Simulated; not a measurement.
# Te4, PBE: a self-consistent calculation at fixed positions

Program: an electronic-structure code (development build), plane waves with its own PAW datasets. The cell is a known structure type with other elements put in, at an estimated volume. It was generated, and needn't be a real material.

## Input

Lengths are in Å, energies in eV and positions fractional. Keys for the starting density, mixing and convergence are left out.

```yaml
crystal:
  lattice:
    - [4.008981, 2.39081, 0.0]
    - [4.008981, -2.39081, 0.0]
    - [2.237332, 0.0, -10.374352]
  atoms:
    - { symbol: Te, position: [0.602, 0.968, 0.9003] }
    - { symbol: Te, position: [0.032, 0.398, 0.5997] }
    - { symbol: Te, position: [0.398, 0.032, 0.0997] }
    - { symbol: Te, position: [0.968, 0.602, 0.4003] }
kpoints:
  mp_grid: { grid: [5, 5, 2], shift: [0.0, 0.0, 0.0] }
magnetization:
  spin_polarized: false
scf:
  occupations: { method: fermi_dirac }
  lower_state_search: "off"
hamiltonian:
  pseudopotentials: { kind: paw }
  xc: pbe
basis:
  ecutwfc: 420
```

## Result

- Free energy: -27913.2628 eV per cell, -6978.3157 eV per atom (its zero depends on the PAW datasets)
- Energy extrapolated to zero smearing: -27913.1646 eV per cell
- Valence electrons: 64
- k-points at the start of the run: 18
- Spin: not polarised

Electrons near each atom are the smooth valence density's integral over a sphere (radii in Å: Te 1.40). The spheres may overlap, only waves up to 11 Å⁻¹ are summed, and the values aren't ionic charges.

| Atom | Electrons |
|---|---|
| Te 1 | 14.42 |
| Te 2 | 14.42 |
| Te 3 | 14.42 |
| Te 4 | 14.42 |

Long-wave Fourier components of the smooth valence density, as its integral over the cell times exp(-iG·r), in electrons:

| h k l | d, Å | Re | Im |
|---|---|---|---|
| 0 0 2 | 5.187 | 16.2 | 0.00 |
| 0 1 0 | 4.082 | 4.13 | 0.00 |
| 1 0 0 | 4.082 | 4.13 | 0.00 |
| 0 1 1 | 3.949 | 38.3 | 0.00 |
| 1 0 1 | 3.949 | -38.3 | 0.00 |
| 1 1 0 | 3.919 | -41.1 | 0.00 |
| 0 1 -1 | 3.664 | 26.4 | 0.00 |
| 1 0 -1 | 3.664 | -26.4 | 0.00 |
| 1 1 2 | 3.502 | -29.1 | 0.00 |
| 0 1 2 | 3.394 | -14.4 | 0.00 |
| 1 0 2 | 3.394 | -14.4 | 0.00 |
| 0 1 -2 | 3.049 | 15.5 | 0.00 |
| 1 0 -2 | 3.049 | 15.5 | 0.00 |
| 1 1 -2 | 2.851 | 4.20 | 0.00 |

This state isn't known to be the ground state.
